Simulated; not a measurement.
# Rb3P6Sc, PBEsol: a self-consistent calculation at fixed positions

Program: an electronic-structure code (development build), plane waves with its own PAW datasets. The cell is a known structure type with other elements put in, at an estimated volume. It was generated, and needn't be a real material.

## Input

Lengths are in Å, energies in eV and positions fractional. Keys for the starting density, mixing and convergence are left out.

```yaml
crystal:
  lattice:
    - [0.0, 5.000037, 5.000037]
    - [5.000037, 0.0, 5.000037]
    - [5.000037, 5.000037, 0.0]
  atoms:
    - { symbol: Rb, position: [0.25, 0.25, 0.25] }
    - { symbol: Rb, position: [0.75, 0.75, 0.75] }
    - { symbol: Rb, position: [0.5, 0.5, 0.5] }
    - { symbol: P, position: [0.2299, 0.7701, 0.7701] }
    - { symbol: P, position: [0.7701, 0.2299, 0.7701] }
    - { symbol: P, position: [0.7701, 0.2299, 0.2299] }
    - { symbol: P, position: [0.2299, 0.7701, 0.2299] }
    - { symbol: P, position: [0.7701, 0.7701, 0.2299] }
    - { symbol: P, position: [0.2299, 0.2299, 0.7701] }
    - { symbol: Sc, position: [0.0, 0.0, 0.0] }
kpoints:
  mp_grid: { grid: [3, 3, 3], shift: [0.0, 0.0, 0.0] }
magnetization:
  spin_polarized: false
scf:
  occupations: { method: fermi_dirac }
  lower_state_search: "off"
hamiltonian:
  pseudopotentials: { kind: paw }
  xc: pbesol
basis:
  ecutwfc: 420
```

## Result

- Free energy: -16195.3926 eV per cell, -1619.5393 eV per atom (its zero depends on the PAW datasets)
- Energy extrapolated to zero smearing: -16195.2843 eV per cell
- Valence electrons: 68
- k-points at the start of the run: 4
- Spin: not polarised

Electrons near each atom are the smooth valence density's integral over a sphere (radii in Å: Rb 1.40, P 1.39, Sc 1.40). The spheres may overlap, only waves up to 11 Å⁻¹ are summed, and the values aren't ionic charges.

| Atom | Electrons |
|---|---|
| Rb 1 | 7.47 |
| Rb 2 | 7.47 |
| Rb 3 | 7.82 |
| P 4 | 4.20 |
| P 5 | 4.20 |
| P 6 | 4.20 |
| P 7 | 4.20 |
| P 8 | 4.20 |
| P 9 | 4.20 |
| Sc 10 | 10.83 |

Long-wave Fourier components of the smooth valence density, as its integral over the cell times exp(-iG·r), in electrons:

| h k l | d, Å | Re | Im |
|---|---|---|---|
| 0 0 1 | 5.774 | 5.13 | 0.00 |
| 0 1 0 | 5.774 | 5.13 | 0.00 |
| 1 0 0 | 5.774 | 5.13 | 0.00 |
| 1 1 1 | 5.774 | 5.13 | 0.00 |
| 0 1 1 | 5.000 | 9.49 | 0.00 |
| 1 0 1 | 5.000 | 9.49 | 0.00 |
| 1 1 0 | 5.000 | 9.49 | 0.00 |
| 0 1 -1 | 3.536 | 18.0 | 0.00 |
| 1 0 -1 | 3.536 | 18.0 | 0.00 |
| 1 1 2 | 3.536 | 18.0 | 0.00 |
| 1 2 1 | 3.536 | 18.0 | 0.00 |
| 1 -1 0 | 3.536 | 18.0 | 0.00 |
| 2 1 1 | 3.536 | 18.0 | 0.00 |
| 0 1 2 | 3.015 | 1.85 | 0.00 |

This state isn't known to be the ground state.
